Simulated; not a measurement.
# PrPt5, r2SCAN: a self-consistent calculation at fixed positions

Program: an electronic-structure code (development build), plane waves with its own PAW datasets. The cell is a slab in vacuum. It was generated, and needn't be a real material.

## Input

Lengths are in Å, energies in eV and positions fractional. Keys for the starting density, mixing and convergence are left out.

```yaml
crystal:
  lattice:
    - [4.315682, 0.0, 0.0]
    - [0.06608, 5.232426, 0.0]
    - [0.0, 0.0, 20.03873127]
  atoms:
    - { symbol: Pr, position: [0.002363, 0.40476, 0.57243455] }
    - { symbol: Pt, position: [0.497007, 0.661277, 0.47109948] }
    - { symbol: Pt, position: [0.495373, 0.930993, 0.57582145] }
    - { symbol: Pt, position: [0.506178, 0.159982, 0.46109857] }
    - { symbol: Pt, position: [0.003655, 0.43046, 0.42417855] }
    - { symbol: Pt, position: [0.006564, 0.915503, 0.50134973] }
kpoints:
  mp_grid: { grid: [4, 4, 1], shift: [0.5, 0.5, 0.0] }
magnetization:
  spin_polarized: true
scf:
  occupations: { method: gaussian, width: 0.0244 }
hamiltonian:
  pseudopotentials: { kind: paw }
  xc: r2scan
efield:
  axis: 3
  dipole_correction: true
basis:
  ecutwfc: 500
```

## Result

- Free energy: -69631.9788 eV per cell, -11605.3298 eV per atom (its zero depends on the PAW datasets)
- Energy extrapolated to zero smearing: -69631.9788 eV per cell
- Valence electrons: 103
- k-points at the start of the run: 8
- Spin: collinear
- Total spin moment of the cell: about 2.5 μB

Electrons near each atom are the smooth valence density's integral over a sphere (radii in Å: Pr 1.40, Pt 1.40). The spheres may overlap, only waves up to 11 Å⁻¹ are summed, and the values aren't ionic charges. The spin moments are the program's own, from other spheres that don't overlap.

| Atom | Electrons | Spin moment, μB |
|---|---|---|
| Pr 1 | 10.36 | 2.13 |
| Pt 2 | 17.24 | 0.02 |
| Pt 3 | 17.10 | 0.06 |
| Pt 4 | 17.15 | 0.03 |
| Pt 5 | 16.94 | -0.03 |
| Pt 6 | 17.23 | -0.01 |

Long-wave Fourier components of the smooth valence density, as its integral over the cell times exp(-iG·r), in electrons:

| h k l | d, Å | Re | Im |
|---|---|---|---|
| 0 0 1 | 20.039 | -95.5 | -1.84 |
| 0 0 2 | 10.019 | 75.4 | 4.53 |
| 0 0 3 | 6.680 | -48.7 | -8.27 |
| 0 1 0 | 5.232 | 5.59 | 2.44 |
| 0 1 1 | 5.063 | -10.5 | 5.70 |
| 0 1 -1 | 5.063 | -1.75 | -11.9 |
| 0 0 4 | 5.010 | 22.3 | 12.5 |
| 0 1 2 | 4.638 | 15.2 | -10.2 |
| 0 1 -2 | 4.638 | -0.02 | 19.9 |
| 1 0 0 | 4.315 | -5.81 | -1.16 |
| 1 0 1 | 4.219 | 6.08 | -2.18 |
| 1 0 -1 | 4.219 | 5.71 | 4.30 |
| 0 1 3 | 4.119 | -18.3 | 10.1 |
| 0 1 -3 | 4.119 | -0.46 | -24.4 |

This state isn't known to be the ground state. An open f shell has many self-consistent states, and a run often ends in a higher one.
